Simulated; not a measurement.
# Sr2Co2F8, r2SCAN +U: a self-consistent calculation at fixed positions

Program: an electronic-structure code (development build), plane waves with its own PAW datasets. The cell is a known structure type with other elements put in, at an estimated volume. It was generated, and needn't be a real material.

## Input

Lengths are in Å, energies in eV and positions fractional. Keys for the starting density, mixing and convergence are left out.

```yaml
crystal:
  lattice:
    - [4.19748553, 0.0, 0.0]
    - [2.09874277, -7.29421784, 0.0]
    - [0.0, 0.0, -5.83804196]
  atoms:
    - { symbol: Sr, position: [0.14761, 0.70478, 0.03588] }
    - { symbol: Sr, position: [0.85239, 0.29522, 0.53588] }
    - { symbol: Co, position: [0.58712, 0.82576, 0.49636] }
    - { symbol: Co, position: [0.41288, 0.17424, 0.99636] }
    - { symbol: F, position: [0.3004, 0.3992, 0.7967] }
    - { symbol: F, position: [0.6996, 0.6008, 0.2967] }
    - { symbol: F, position: [0.3332, 0.3336, 0.2717] }
    - { symbol: F, position: [0.6668, 0.6664, 0.7717] }
    - { symbol: F, position: [0.5284, 0.9432, 0.1755] }
    - { symbol: F, position: [0.4716, 0.0568, 0.6755] }
    - { symbol: F, position: [0.9204, 0.1592, 0.9898] }
    - { symbol: F, position: [0.0796, 0.8408, 0.4898] }
kpoints:
  mp_grid: { grid: [5, 3, 3], shift: [0.5, 0.5, 0.0] }
magnetization:
  spin_polarized: false
scf:
  occupations: { method: fermi_dirac }
  lower_state_search: "off"
hamiltonian:
  pseudopotentials: { kind: paw }
  xc: r2scan
  hubbard:
    projectors: all-electron-ortho-atomic
    sites: [{ species: Co, l: d, u: 5.73, j: 0.85 }]
basis:
  ecutwfc: 500
```

## Result

- Free energy: -23858.6270 eV per cell, -1988.2189 eV per atom (its zero depends on the PAW datasets)
- Energy extrapolated to zero smearing: -23858.5764 eV per cell
- Valence electrons: 110
- k-points at the start of the run: 16
- Spin: not polarised

Electrons near each atom are the smooth valence density's integral over a sphere (radii in Å: Sr 1.40, Co 1.39, F 0.96). The spheres may overlap, only waves up to 11 Å⁻¹ are summed, and the values aren't ionic charges.

| Atom | Electrons |
|---|---|
| Sr 1 | 7.86 |
| Sr 2 | 7.86 |
| Co 3 | 16.56 |
| Co 4 | 16.56 |
| F 5 | 6.73 |
| F 6 | 6.73 |
| F 7 | 6.73 |
| F 8 | 6.73 |
| F 9 | 6.74 |
| F 10 | 6.74 |
| F 11 | 6.71 |
| F 12 | 6.71 |

Eigenvalues of the Hubbard occupation matrices (for one spin):

- Co 3 3d: 0.13 0.57 1.00 1.00 1.00
- Co 4 3d: 0.13 0.57 1.00 1.00 1.00

Long-wave Fourier components of the smooth valence density, as its integral over the cell times exp(-iG·r), in electrons:

| h k l | d, Å | Re | Im |
|---|---|---|---|
| 0 1 0 | 7.294 | 12.1 | 0.00 |
| 0 1 1 | 4.558 | 4.39 | -22.8 |
| 0 1 -1 | 4.558 | -4.39 | -22.8 |
| 1 0 0 | 4.034 | -27.9 | 0.00 |
| 1 1 0 | 4.034 | -27.9 | 0.00 |
| 0 2 0 | 3.647 | -23.5 | 0.00 |
| 1 0 1 | 3.319 | 0.53 | -16.9 |
| 1 0 -1 | 3.319 | -0.53 | -16.9 |
| 1 1 1 | 3.319 | -0.53 | 16.9 |
| 1 1 -1 | 3.319 | 0.53 | 16.9 |
| 1 2 0 | 3.178 | 4.32 | 0.00 |
| 1 -1 0 | 3.178 | 4.32 | 0.00 |
| 0 2 1 | 3.093 | 5.97 | -30.8 |
| 0 2 -1 | 3.093 | -5.97 | -30.8 |

This state isn't known to be the ground state.
